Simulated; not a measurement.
# Br2F8Rb2, r2SCAN: a self-consistent calculation at fixed positions

Program: an electronic-structure code (development build), plane waves with its own PAW datasets. The cell is a crystal's, with a point defect. It was generated, and needn't be a real material.

## Input

Lengths are in Å, energies in eV and positions fractional. Keys for the starting density, mixing and convergence are left out.

```yaml
crystal:
  lattice:
    - [0.242887, 6.14659, 0.08593]
    - [6.45628, 0.242887, -0.016484]
    - [3.364493, 3.117014, -5.416286]
  atoms:
    - { symbol: Br, position: [0.487053, 0.989964, 0.991426] }
    - { symbol: F, position: [0.993288, 0.492787, 0.005819] }
    - { symbol: F, position: [0.725536, 0.267002, 0.787507] }
    - { symbol: F, position: [0.261014, 0.427563, 0.79905] }
    - { symbol: F, position: [0.451348, 0.99277, 0.761881] }
    - { symbol: Br, position: [0.926839, 0.766067, 0.774407] }
    - { symbol: F, position: [0.760086, 0.530737, 0.233558] }
    - { symbol: F, position: [0.239951, 0.718772, 0.248984] }
    - { symbol: F, position: [0.018802, 0.22039, 0.232556] }
    - { symbol: F, position: [0.521097, 0.017962, 0.240466] }
    - { symbol: Rb, position: [0.978608, 0.967606, 0.014589] }
    - { symbol: Rb, position: [0.46836, 0.477892, 0.036525] }
kpoints:
  mp_grid: { grid: [4, 3, 4], shift: [0.0, 0.5, 0.0] }
magnetization:
  spin_polarized: false
scf:
  occupations: { method: fermi_dirac, width: 0.1323 }
  lower_state_search: "off"
hamiltonian:
  pseudopotentials: { kind: paw }
  xc: r2scan
basis:
  ecutwfc: 500
```

## Result

- Free energy: -18607.1318 eV per cell, -1550.5943 eV per atom (its zero depends on the PAW datasets)
- Energy extrapolated to zero smearing: -18607.0009 eV per cell
- Valence electrons: 88
- k-points at the start of the run: 26
- Spin: not polarised

Electrons near each atom are the smooth valence density's integral over a sphere (radii in Å: Br 1.40, F 0.96, Rb 1.40). The spheres may overlap, only waves up to 11 Å⁻¹ are summed, and the values aren't ionic charges.

| Atom | Electrons |
|---|---|
| Br 1 | 7.20 |
| F 2 | 6.55 |
| F 3 | 6.73 |
| F 4 | 6.54 |
| F 5 | 6.78 |
| Br 6 | 6.18 |
| F 7 | 6.57 |
| F 8 | 6.72 |
| F 9 | 6.59 |
| F 10 | 6.69 |
| Rb 11 | 7.60 |
| Rb 12 | 7.58 |

Long-wave Fourier components of the smooth valence density, as its integral over the cell times exp(-iG·r), in electrons:

| h k l | d, Å | Re | Im |
|---|---|---|---|
| 0 1 1 | 5.562 | 1.21 | 0.34 |
| 0 1 0 | 5.529 | -0.95 | -2.97 |
| 0 0 1 | 5.449 | 31.2 | -4.11 |
| 1 0 0 | 5.410 | -0.66 | -0.21 |
| 1 0 1 | 5.280 | 1.44 | -3.61 |
| 1 1 1 | 4.623 | -16.0 | -0.27 |
| 1 -1 0 | 4.279 | -14.5 | -0.85 |
| 1 1 0 | 3.554 | -3.49 | 0.77 |
| 1 1 2 | 3.497 | -0.80 | 2.78 |
| 1 -1 -1 | 3.406 | -1.21 | -0.62 |
| 1 -1 1 | 3.326 | 2.21 | 1.75 |
| 0 2 1 | 3.221 | 2.83 | 3.90 |
| 0 1 2 | 3.174 | -1.55 | 3.49 |
| 1 0 -1 | 3.165 | 2.47 | 4.20 |

This state isn't known to be the ground state.
